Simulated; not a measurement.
# Se2CeF, HSE06: a self-consistent calculation at fixed positions

Program: an electronic-structure code (development build), plane waves with its own PAW datasets. The cell is a known structure type with other elements put in, at an estimated volume. It was generated, and needn't be a real material.

## Input

Lengths are in Å, energies in eV and positions fractional. Keys for the starting density, mixing and convergence are left out.

```yaml
crystal:
  lattice:
    - [1.957678, 3.390795, 0.0]
    - [-1.957678, 3.390795, 0.0]
    - [-1.957678, 1.130262, 7.037101]
  atoms:
    - { symbol: Se, position: [0.2345, 0.531, 0.7035] }
    - { symbol: Se, position: [0.7655, 0.469, 0.2965] }
    - { symbol: Ce, position: [0.5, 0.0, 0.5] }
    - { symbol: F, position: [0.0, 0.0, 0.0] }
kpoints:
  mp_grid: { grid: [3, 3, 2], shift: [0, 0, 0] }
magnetization:
  spin_polarized: false
scf:
  occupations: { method: fermi_dirac }
hamiltonian:
  pseudopotentials: { kind: paw }
  xc: hse06
basis:
  ecutwfc: 420
```

## Result

The hybrid ran on the mesh above. Its free energy and density were then corrected to a 5×6×3 mesh, by adding the change that a PBE run showed between the two meshes.

- Free energy: -18328.4042 eV per cell, -4582.1010 eV per atom (its zero depends on the PAW datasets)
- Valence electrons: 51
- k-points at the start of the run: 8
- Spin: not polarised

Electrons near each atom are the smooth valence density's integral over a sphere (radii in Å: Se 1.40, Ce 1.40, F 0.96). The spheres may overlap, only waves up to 11 Å⁻¹ are summed, and the values aren't ionic charges.

| Atom | Electrons |
|---|---|
| Se 1 | 15.09 |
| Se 2 | 15.09 |
| Ce 3 | 9.56 |
| F 4 | 6.56 |

Long-wave Fourier components of the smooth valence density, as its integral over the cell times exp(-iG·r), in electrons:

| h k l | d, Å | Re | Im |
|---|---|---|---|
| 0 0 1 | 7.037 | -11.3 | 0.00 |
| 0 0 2 | 3.519 | -7.91 | 0.00 |
| 1 0 0 | 3.348 | 2.91 | 0.00 |
| 1 1 0 | 3.348 | 2.91 | 0.00 |
| 0 1 1 | 3.348 | 2.91 | 0.00 |
| 1 0 -1 | 3.228 | -11.5 | 0.00 |
| 1 1 1 | 3.228 | -11.5 | 0.00 |
| 0 1 0 | 3.228 | -11.5 | 0.00 |
| 0 1 2 | 2.853 | 28.8 | 0.00 |
| 1 0 1 | 2.853 | 28.8 | 0.00 |
| 1 1 -1 | 2.853 | 28.8 | 0.00 |
| 1 0 -2 | 2.644 | 11.1 | 0.00 |
| 0 1 -1 | 2.644 | 11.1 | 0.00 |
| 1 1 2 | 2.644 | 11.1 | 0.00 |

This state isn't known to be the ground state.
